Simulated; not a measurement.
# Si2InLu, PBE: a self-consistent calculation at fixed positions

Program: an electronic-structure code (development build), plane waves with its own PAW datasets. The cell is a known structure type with other elements put in, then strained and with its atoms displaced. It was generated, and needn't be a real material.

## Input

Lengths are in Å, energies in eV and positions fractional. Keys for the starting density, mixing and convergence are left out.

```yaml
crystal:
  lattice:
    - [-0.00645, 3.429152, 3.415076]
    - [3.341749, 0.012139, 3.396487]
    - [3.366802, 3.435615, -0.012913]
  atoms:
    - { symbol: Si, position: [0.278913, 0.261026, 0.266131] }
    - { symbol: Si, position: [0.798355, 0.727529, 0.712504] }
    - { symbol: In, position: [0.001844, 0.002852, 0.006637] }
    - { symbol: Lu, position: [0.460436, 0.522791, 0.517157] }
kpoints:
  mp_grid: { grid: [5, 5, 5], shift: [0.0, 0.0, 0.0] }
magnetization:
  spin_polarized: false
scf:
  occupations: { method: fermi_dirac }
  lower_state_search: "off"
hamiltonian:
  pseudopotentials: { kind: paw }
  xc: pbe
basis:
  ecutwfc: 420
```

## Result

- Free energy: -21601.1507 eV per cell, -5400.2877 eV per atom (its zero depends on the PAW datasets)
- Energy extrapolated to zero smearing: -21601.1016 eV per cell
- Valence electrons: 46
- k-points at the start of the run: 63
- Spin: not polarised

Electrons near each atom are the smooth valence density's integral over a sphere (radii in Å: Si 1.40, In 1.40, Lu 1.40). The spheres may overlap, only waves up to 11 Å⁻¹ are summed, and the values aren't ionic charges.

| Atom | Electrons |
|---|---|
| Si 1 | 3.23 |
| Si 2 | 3.26 |
| In 3 | 11.53 |
| Lu 4 | 23.05 |

Long-wave Fourier components of the smooth valence density, as its integral over the cell times exp(-iG·r), in electrons:

| h k l | d, Å | Re | Im |
|---|---|---|---|
| 0 0 1 | 3.941 | -11.0 | 1.71 |
| 1 0 0 | 3.931 | -9.57 | -5.07 |
| 1 1 1 | 3.921 | -9.60 | -0.75 |
| 0 1 0 | 3.902 | -10.6 | 2.65 |
| 1 0 1 | 3.426 | 23.7 | 2.73 |
| 1 1 0 | 3.412 | 23.8 | 2.36 |
| 0 1 1 | 3.357 | 23.2 | -5.38 |
| 2 1 1 | 2.420 | 21.1 | 2.79 |
| 0 1 -1 | 2.416 | 21.8 | -0.41 |
| 1 1 2 | 2.405 | 21.4 | -2.35 |
| 1 0 -1 | 2.404 | 20.6 | 5.08 |
| 1 -1 0 | 2.391 | 20.3 | 5.42 |
| 1 2 1 | 2.382 | 21.1 | -2.71 |
| 1 0 2 | 2.065 | -8.00 | -0.97 |

This state isn't known to be the ground state.
